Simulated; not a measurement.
# In2Ge4Pr4, a composed functional +U: a self-consistent calculation at fixed positions

Program: an electronic-structure code (development build), plane waves with its own PAW datasets. The cell is strained, with displaced atoms. It was generated, and needn't be a real material.

## Input

Lengths are in Å, energies in eV and positions fractional. Keys for the starting density, mixing and convergence are left out.

```yaml
crystal:
  lattice:
    - [7.592497, 0.061483, -0.061991]
    - [0.061483, 7.551121, -0.083118]
    - [-0.035777, -0.04797, 4.229578]
  atoms:
    - { symbol: In, position: [0.978782, 0.994365, 0.019839] }
    - { symbol: In, position: [0.480957, 0.510788, 0.009525] }
    - { symbol: Ge, position: [0.366422, 0.889086, 0.997659] }
    - { symbol: Ge, position: [0.114797, 0.391317, 0.037833] }
    - { symbol: Ge, position: [0.615327, 0.116113, 0.997109] }
    - { symbol: Ge, position: [0.882905, 0.607528, 0.008438] }
    - { symbol: Pr, position: [0.180169, 0.688628, 0.497724] }
    - { symbol: Pr, position: [0.333888, 0.175617, 0.47358] }
    - { symbol: Pr, position: [0.825558, 0.327299, 0.516191] }
    - { symbol: Pr, position: [0.662254, 0.813526, 0.464316] }
kpoints:
  mp_grid: { grid: [3, 3, 4], shift: [0.5, 0.5, 0.0] }
magnetization:
  spin_polarized: false
scf:
  occupations: { method: fermi_dirac }
hamiltonian:
  pseudopotentials: { kind: paw }
  xc: { exchange: r2scan, correlation: pbe }
  hubbard:
    projectors: all-electron-ortho-atomic
    sites: [{ species: Pr, l: f, u_eff: 4.83 }]
basis:
  ecutwfc: 500
```

## Result

- Free energy: -56221.7070 eV per cell, -5622.1707 eV per atom (its zero depends on the PAW datasets)
- Energy extrapolated to zero smearing: -56221.6392 eV per cell
- Valence electrons: 134
- k-points at the start of the run: 19
- Spin: not polarised

Electrons near each atom are the smooth valence density's integral over a sphere (radii in Å: In 1.40, Ge 1.40, Pr 1.40). The spheres may overlap, only waves up to 11 Å⁻¹ are summed, and the values aren't ionic charges.

| Atom | Electrons |
|---|---|
| In 1 | 11.41 |
| In 2 | 11.45 |
| Ge 3 | 13.20 |
| Ge 4 | 13.18 |
| Ge 5 | 13.16 |
| Ge 6 | 13.19 |
| Pr 7 | 10.43 |
| Pr 8 | 10.40 |
| Pr 9 | 10.41 |
| Pr 10 | 10.41 |

Eigenvalues of the Hubbard occupation matrices (for one spin):

- Pr 7 4f: 0.01 0.01 0.01 0.01 0.01 0.01 0.99
- Pr 8 4f: 0.01 0.01 0.01 0.01 0.01 0.02 0.99
- Pr 9 4f: 0.01 0.01 0.01 0.01 0.01 0.02 0.99
- Pr 10 4f: 0.01 0.01 0.01 0.01 0.01 0.02 0.99

Long-wave Fourier components of the smooth valence density, as its integral over the cell times exp(-iG·r), in electrons:

| h k l | d, Å | Re | Im |
|---|---|---|---|
| 1 0 0 | 7.591 | -0.65 | -1.09 |
| 0 1 0 | 7.549 | -0.59 | 1.61 |
| 1 1 0 | 5.396 | -12.3 | 0.32 |
| 1 -1 0 | 5.311 | -15.7 | 0.36 |
| 0 0 1 | 4.228 | 32.3 | -7.17 |
| 2 0 0 | 3.796 | 4.24 | 4.76 |
| 0 2 0 | 3.775 | 6.89 | -0.38 |
| 0 1 -1 | 3.724 | -0.18 | -0.37 |
| 1 0 -1 | 3.720 | 3.08 | 1.28 |
| 1 0 1 | 3.668 | -0.20 | -1.59 |
| 0 1 1 | 3.655 | -0.14 | 0.97 |
| 2 1 0 | 3.413 | -8.17 | -1.19 |
| 1 2 0 | 3.401 | 12.5 | 3.57 |
| 1 1 -1 | 3.373 | -1.67 | -1.67 |

This state isn't known to be the ground state.
